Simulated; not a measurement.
# Si2Ti6, LDA with spin-orbit coupling: a self-consistent calculation at fixed positions

Program: an electronic-structure code (development build), plane waves with its own PAW datasets. The cell is a known structure type with other elements put in, at an estimated volume. It was generated, and needn't be a real material.

## Input

Lengths are in Å, energies in eV and positions fractional. Keys for the starting density, mixing and convergence are left out.

```yaml
crystal:
  lattice:
    - [4.166766, 0.0, 0.0]
    - [0.0, 4.166766, 0.0]
    - [0.0, 0.0, 8.333532]
  atoms:
    - { symbol: Si, position: [0.0, 0.0, 0.0] }
    - { symbol: Si, position: [0.0, 0.0, 0.5] }
    - { symbol: Ti, position: [0.0, 0.5, 0.25], spin: 1, spin_axis: [0.0, 0.0, 1.0] }
    - { symbol: Ti, position: [0.0, 0.5, 0.75], spin: 1, spin_axis: [0.0, 0.0, 1.0] }
    - { symbol: Ti, position: [0.5, 0.0, 0.25], spin: 1, spin_axis: [0.0, 0.0, 1.0] }
    - { symbol: Ti, position: [0.5, 0.0, 0.75], spin: 1, spin_axis: [0.0, 0.0, 1.0] }
    - { symbol: Ti, position: [0.5, 0.5, 0.0], spin: 1, spin_axis: [0.0, 0.0, 1.0] }
    - { symbol: Ti, position: [0.5, 0.5, 0.5], spin: 1, spin_axis: [0.0, 0.0, 1.0] }
kpoints:
  mp_grid: { grid: [4, 4, 2], shift: [0.0, 0.0, 0.5] }
magnetization:
  noncollinear: true
  spin_orbit: true
scf:
  occupations: { method: fermi_dirac, width: 0.1286 }
hamiltonian:
  pseudopotentials: { kind: paw_fr }
  xc: lda
basis:
  ecutwfc: 420
```

## Result

- Free energy: -15921.6292 eV per cell, -1990.2036 eV per atom (its zero depends on the PAW datasets)
- Energy extrapolated to zero smearing: -15921.2997 eV per cell
- Valence electrons: 80
- k-points at the start of the run: 6
- Spin: spinor wavefunctions, with every site's spin moment under 0.01 μB

Electrons near each atom are the smooth valence density's integral over a sphere (radii in Å: Si 1.40, Ti 1.40). The spheres may overlap, only waves up to 11 Å⁻¹ are summed, and the values aren't ionic charges.

| Atom | Electrons |
|---|---|
| Si 1 | 3.23 |
| Si 2 | 3.23 |
| Ti 3 | 10.82 |
| Ti 4 | 10.82 |
| Ti 5 | 10.82 |
| Ti 6 | 10.82 |
| Ti 7 | 10.82 |
| Ti 8 | 10.82 |

Long-wave Fourier components of the smooth valence density, as the integral over the cell of the density times exp(-iG·r), in electrons:

| h k l | d, Å | Re | Im |
|---|---|---|---|
| 0 0 2 | 4.167 | -14.0 | 0.00 |
| 0 1 0 | 4.167 | -14.0 | 0.00 |
| 1 0 0 | 4.167 | -14.0 | 0.00 |
| 0 1 2 | 2.946 | -12.1 | 0.00 |
| 0 1 -2 | 2.946 | -12.1 | 0.00 |
| 1 0 2 | 2.946 | -12.1 | 0.00 |
| 1 0 -2 | 2.946 | -12.1 | 0.00 |
| 1 1 0 | 2.946 | -12.2 | 0.00 |
| 1 -1 0 | 2.946 | -12.2 | 0.00 |
| 1 1 2 | 2.406 | 36.4 | 0.00 |
| 1 1 -2 | 2.406 | 36.4 | 0.00 |
| 1 -1 2 | 2.406 | 36.4 | 0.00 |
| 1 -1 -2 | 2.406 | 36.4 | 0.00 |
| 0 0 4 | 2.083 | 30.4 | 0.00 |

This state isn't known to be the ground state.
